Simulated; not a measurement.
# Ag2Se2K2, PBE: a self-consistent calculation at fixed positions

Program: an electronic-structure code (development build), plane waves with its own PAW datasets. The cell is strained, with displaced atoms. It was generated, and needn't be a real material.

## Input

Lengths are in Å, energies in eV and positions fractional. Keys for the starting density, mixing and convergence are left out.

```yaml
crystal:
  lattice:
    - [4.590145, -0.038372, 0.066285]
    - [-0.038372, 4.56348, -0.017984]
    - [0.111306, -0.030198, 7.593256]
  atoms:
    - { symbol: Ag, position: [0.992336, 0.000776, 0.974982] }
    - { symbol: Ag, position: [0.603986, 0.442294, 0.997094] }
    - { symbol: Se, position: [0.095151, 0.538486, 0.267462] }
    - { symbol: Se, position: [0.519353, 0.037745, 0.785279] }
    - { symbol: K, position: [0.009036, 0.458466, 0.717535] }
    - { symbol: K, position: [0.546563, 0.971038, 0.351027] }
kpoints:
  mp_grid: { grid: [4, 4, 3], shift: [0.5, 0.5, 0.5] }
magnetization:
  spin_polarized: false
scf:
  occupations: { method: fermi_dirac }
  lower_state_search: "off"
hamiltonian:
  pseudopotentials: { kind: paw }
  xc: pbe
basis:
  ecutwfc: 420
```

## Result

- Free energy: -29197.6003 eV per cell, -4866.2667 eV per atom (its zero depends on the PAW datasets)
- Energy extrapolated to zero smearing: -29197.6002 eV per cell
- Valence electrons: 88
- k-points at the start of the run: 24
- Spin: not polarised

Electrons near each atom are the smooth valence density's integral over a sphere (radii in Å: Ag 1.40, Se 1.40, K 1.40). The spheres may overlap, only waves up to 11 Å⁻¹ are summed, and the values aren't ionic charges.

| Atom | Electrons |
|---|---|
| Ag 1 | 18.01 |
| Ag 2 | 18.06 |
| Se 3 | 14.89 |
| Se 4 | 15.09 |
| K 5 | 7.96 |
| K 6 | 7.88 |

Long-wave Fourier components of the smooth valence density, as the integral over the cell of the density times exp(-iG·r), in electrons:

| h k l | d, Å | Re | Im |
|---|---|---|---|
| 0 0 1 | 7.591 | 30.5 | 4.10 |
| 1 0 0 | 4.588 | 1.33 | 5.94 |
| 0 1 0 | 4.563 | 1.11 | -6.12 |
| 1 0 1 | 3.978 | -5.93 | 0.03 |
| 0 1 -1 | 3.924 | -6.07 | -22.2 |
| 0 1 1 | 3.898 | 10.9 | 8.89 |
| 1 0 -1 | 3.877 | 8.29 | 19.5 |
| 0 0 2 | 3.795 | -2.55 | 16.6 |
| 1 -1 0 | 3.263 | -11.8 | -3.81 |
| 1 1 0 | 3.209 | -2.88 | 8.77 |
| 1 -1 1 | 3.026 | 27.1 | -11.9 |
| 1 1 1 | 2.972 | 32.7 | -4.60 |
| 1 -1 -1 | 2.970 | 16.0 | -13.0 |
| 1 0 2 | 2.967 | -1.41 | 7.16 |

This state isn't known to be the ground state.
